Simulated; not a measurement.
# Li2Ti4O8, r2SCAN: a self-consistent calculation at fixed positions

Program: an electronic-structure code (development build), plane waves with its own PAW datasets. The cell matches entry 1001100 of the Crystallography Open Database, at 1.038 times its volume per atom.

## Input

Lengths are in Å, energies in eV and positions fractional. Keys for the starting density, mixing and convergence are left out.

```yaml
crystal:
  lattice:
    - [0.0, 4.24865418, 4.24865418]
    - [4.24865418, 0.0, 4.24865418]
    - [4.24865418, 4.24865418, 0.0]
  atoms:
    - { symbol: Li, position: [0.0, 0.0, 0.0] }
    - { symbol: Li, position: [0.25, 0.25, 0.25] }
    - { symbol: Ti, position: [0.625, 0.625, 0.625] }
    - { symbol: Ti, position: [0.125, 0.625, 0.625] }
    - { symbol: Ti, position: [0.625, 0.625, 0.125] }
    - { symbol: Ti, position: [0.625, 0.125, 0.625] }
    - { symbol: O, position: [0.39, 0.39, 0.39] }
    - { symbol: O, position: [0.42, 0.86, 0.86] }
    - { symbol: O, position: [0.39, 0.39, 0.83] }
    - { symbol: O, position: [0.86, 0.42, 0.86] }
    - { symbol: O, position: [0.83, 0.39, 0.39] }
    - { symbol: O, position: [0.86, 0.86, 0.86] }
    - { symbol: O, position: [0.39, 0.83, 0.39] }
    - { symbol: O, position: [0.86, 0.86, 0.42] }
kpoints:
  mp_grid: { grid: [4, 4, 4], shift: [0.0, 0.0, 0.0] }
magnetization:
  spin_polarized: false
scf:
  occupations: { method: fermi_dirac }
  lower_state_search: "off"
hamiltonian:
  pseudopotentials: { kind: paw }
  xc: r2scan
basis:
  ecutwfc: 500
```

## Result

- Free energy: -14999.0434 eV per cell, -1071.3602 eV per atom (its zero depends on the PAW datasets)
- Energy extrapolated to zero smearing: -14998.9571 eV per cell
- Valence electrons: 102
- k-points at the start of the run: 8
- Spin: not polarised

Electrons near each atom are the smooth valence density's integral over a sphere (radii in Å: Li 1.40, Ti 1.40, O 0.95). The spheres may overlap, only waves up to 11 Å⁻¹ are summed, and the values aren't ionic charges.

| Atom | Electrons |
|---|---|
| Li 1 | 3.08 |
| Li 2 | 3.08 |
| Ti 3 | 11.73 |
| Ti 4 | 11.73 |
| Ti 5 | 11.73 |
| Ti 6 | 11.73 |
| O 7 | 5.79 |
| O 8 | 5.79 |
| O 9 | 5.79 |
| O 10 | 5.79 |
| O 11 | 5.79 |
| O 12 | 5.79 |
| O 13 | 5.79 |
| O 14 | 5.79 |

Long-wave Fourier components of the smooth valence density, as its integral over the cell times exp(-iG·r), in electrons:

| h k l | d, Å | Re | Im |
|---|---|---|---|
| 0 0 1 | 4.906 | -15.4 | 15.4 |
| 0 1 0 | 4.906 | -15.4 | 15.4 |
| 1 0 0 | 4.906 | -15.4 | 15.4 |
| 1 1 1 | 4.906 | -15.4 | -15.4 |
| 0 1 -1 | 3.004 | 4.99 | 0.00 |
| 1 0 -1 | 3.004 | 4.99 | 0.00 |
| 1 1 2 | 3.004 | 4.99 | 0.00 |
| 1 2 1 | 3.004 | 4.99 | 0.00 |
| 1 -1 0 | 3.004 | 4.99 | 0.00 |
| 2 1 1 | 3.004 | 4.99 | 0.00 |
| 0 1 2 | 2.562 | 9.48 | 9.48 |
| 0 2 1 | 2.562 | 9.48 | 9.48 |
| 1 0 2 | 2.562 | 9.48 | 9.48 |
| 1 1 -1 | 2.562 | 9.48 | -9.48 |

This state isn't known to be the ground state.
